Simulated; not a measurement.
# Lu2Cl2O4H4, r2SCAN: a self-consistent calculation at fixed positions

Program: an electronic-structure code (development build), plane waves with its own PAW datasets. The cell is strained, with displaced atoms. It was generated, and needn't be a real material.

## Input

Lengths are in Å, energies in eV and positions fractional. Keys for the starting density, mixing and convergence are left out.

```yaml
crystal:
  lattice:
    - [6.229952, -0.010443, 0.022146]
    - [-0.005933, 3.525656, 0.014127]
    - [-1.676237, 0.028303, 6.406354]
  atoms:
    - { symbol: Lu, position: [0.2861, 0.236837, 0.11007] }
    - { symbol: Lu, position: [0.719448, 0.7461, 0.897232] }
    - { symbol: Cl, position: [0.227856, 0.741259, 0.415683] }
    - { symbol: Cl, position: [0.771851, 0.260645, 0.58001] }
    - { symbol: O, position: [0.107548, 0.73967, 0.907275] }
    - { symbol: O, position: [0.89127, 0.245894, 0.08269] }
    - { symbol: H, position: [0.131719, 0.743538, 0.759634] }
    - { symbol: H, position: [0.866439, 0.243488, 0.231571] }
    - { symbol: O, position: [0.539514, 0.740347, 0.151758] }
    - { symbol: O, position: [0.463011, 0.242676, 0.83849] }
    - { symbol: H, position: [0.640493, 0.755687, 0.294676] }
    - { symbol: H, position: [0.351756, 0.238159, 0.700025] }
kpoints:
  mp_grid: { grid: [3, 5, 3], shift: [0.0, 0.0, 0.5] }
magnetization:
  spin_polarized: false
scf:
  occupations: { method: fermi_dirac }
  lower_state_search: "off"
hamiltonian:
  pseudopotentials: { kind: paw }
  xc: r2scan
basis:
  ecutwfc: 500
```

## Result

- Free energy: -34008.9829 eV per cell, -2834.0819 eV per atom (its zero depends on the PAW datasets)
- Energy extrapolated to zero smearing: -34008.9829 eV per cell
- Valence electrons: 92
- k-points at the start of the run: 23
- Spin: not polarised

Electrons near each atom are the smooth valence density's integral over a sphere (radii in Å: Lu 1.40, Cl 1.28, O 0.95, H 0.66). The spheres may overlap, only waves up to 11 Å⁻¹ are summed, and the values aren't ionic charges.

| Atom | Electrons |
|---|---|
| Lu 1 | 22.84 |
| Lu 2 | 22.90 |
| Cl 3 | 6.28 |
| Cl 4 | 6.27 |
| O 5 | 5.86 |
| O 6 | 5.88 |
| H 7 | 0.91 |
| H 8 | 0.89 |
| O 9 | 5.91 |
| O 10 | 5.89 |
| H 11 | 0.97 |
| H 12 | 0.96 |

Long-wave Fourier components of the smooth valence density, as its integral over the cell times exp(-iG·r), in electrons:

| h k l | d, Å | Re | Im |
|---|---|---|---|
| 0 0 1 | 6.412 | 40.3 | -0.42 |
| 1 0 0 | 6.033 | -9.64 | 0.27 |
| 1 0 -1 | 5.071 | 16.7 | 0.27 |
| 1 0 1 | 3.931 | -27.0 | 1.46 |
| 0 1 0 | 3.526 | 0.35 | 0.05 |
| 0 0 2 | 3.206 | 11.0 | -0.29 |
| 1 0 -2 | 3.179 | 25.6 | 1.14 |
| 0 1 1 | 3.100 | -14.1 | -0.37 |
| 0 1 -1 | 3.079 | 16.0 | 1.69 |
| 1 -1 0 | 3.046 | 22.7 | -2.31 |
| 1 1 0 | 3.042 | -23.5 | -1.10 |
| 2 0 -1 | 3.037 | -21.6 | 0.05 |
| 2 0 0 | 3.016 | -28.6 | 0.97 |
| 1 -1 -1 | 2.905 | 20.8 | -0.30 |

This state isn't known to be the ground state.
